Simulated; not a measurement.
# As2O6Ca6B2, r2SCAN: a self-consistent calculation at fixed positions

Program: an electronic-structure code (development build), plane waves with its own PAW datasets. The cell is a known structure type with other elements put in, at an estimated volume, with no exact symmetry. It was generated, and needn't be a real material.

## Input

Lengths are in Å, energies in eV and positions fractional. Keys for the starting density, mixing and convergence are left out.

```yaml
crystal:
  lattice:
    - [5.14767221, -0.01562966, 0.01143723]
    - [-2.58737158, 4.47991009, 0.00425645]
    - [0.02815006, 0.02835023, 12.65517751]
  atoms:
    - { symbol: As, position: [0.001943, 0.992476, 0.000337] }
    - { symbol: As, position: [0.001876, 0.983621, 0.506324] }
    - { symbol: O, position: [0.531068, 0.042226, 0.24775] }
    - { symbol: O, position: [0.483973, 0.525074, 0.749005] }
    - { symbol: O, position: [0.947931, 0.471783, 0.250733] }
    - { symbol: O, position: [0.483146, 0.955307, 0.749827] }
    - { symbol: O, position: [0.53103, 0.478983, 0.248704] }
    - { symbol: O, position: [0.061739, 0.522364, 0.749861] }
    - { symbol: Ca, position: [0.338719, 0.682497, 0.098818] }
    - { symbol: Ca, position: [0.662878, 0.338614, 0.599578] }
    - { symbol: Ca, position: [0.340375, 0.683378, 0.398467] }
    - { symbol: Ca, position: [0.667127, 0.326403, 0.899736] }
    - { symbol: B, position: [0.339142, 0.66968, 0.750344] }
    - { symbol: B, position: [0.654903, 0.324248, 0.245396] }
    - { symbol: Ca, position: [0.020274, 0.997167, 0.251494] }
    - { symbol: Ca, position: [0.991497, 0.991538, 0.746157] }
kpoints:
  mp_grid: { grid: [4, 4, 2], shift: [0.5, 0.5, 0.0] }
magnetization:
  spin_polarized: false
scf:
  occupations: { method: gaussian, width: 0.0125 }
  lower_state_search: "off"
hamiltonian:
  pseudopotentials: { kind: paw }
  xc: r2scan
basis:
  ecutwfc: 500
```

## Result

- Free energy: -24407.0275 eV per cell, -1525.4392 eV per atom (its zero depends on the PAW datasets)
- Energy extrapolated to zero smearing: -24407.0275 eV per cell
- Valence electrons: 132
- k-points at the start of the run: 16
- Spin: not polarised

Electrons near each atom are the smooth valence density's integral over a sphere (radii in Å: As 1.40, O 0.95, Ca 1.40, B 1.15). The spheres may overlap, only waves up to 11 Å⁻¹ are summed, and the values aren't ionic charges.

| Atom | Electrons |
|---|---|
| As 1 | 14.06 |
| As 2 | 14.08 |
| O 3 | 6.01 |
| O 4 | 5.98 |
| O 5 | 5.96 |
| O 6 | 6.00 |
| O 7 | 6.02 |
| O 8 | 6.04 |
| Ca 9 | 8.33 |
| Ca 10 | 8.34 |
| Ca 11 | 8.32 |
| Ca 12 | 8.32 |
| B 13 | 6.95 |
| B 14 | 6.88 |
| Ca 15 | 8.41 |
| Ca 16 | 8.42 |

Long-wave Fourier components of the smooth valence density, as its integral over the cell times exp(-iG·r), in electrons:

| h k l | d, Å | Re | Im |
|---|---|---|---|
| 0 0 1 | 12.655 | -0.08 | 0.54 |
| 0 0 2 | 6.327 | -18.3 | -1.73 |
| 1 -1 0 | 4.473 | 11.5 | -3.04 |
| 0 1 0 | 4.472 | 13.7 | 3.05 |
| 1 0 0 | 4.450 | 11.2 | 0.01 |
| 0 1 1 | 4.222 | 5.41 | -1.23 |
| 1 -1 1 | 4.220 | 2.73 | 2.29 |
| 0 0 3 | 4.218 | 0.73 | 1.38 |
| 1 -1 -1 | 4.215 | -4.30 | -0.33 |
| 0 1 -1 | 4.210 | -4.97 | -0.58 |
| 1 0 1 | 4.206 | -5.73 | 0.49 |
| 1 0 -1 | 4.190 | 5.29 | -0.45 |
| 0 1 2 | 3.660 | 18.3 | 0.67 |
| 1 -1 2 | 3.655 | 17.1 | -3.62 |

This state isn't known to be the ground state.
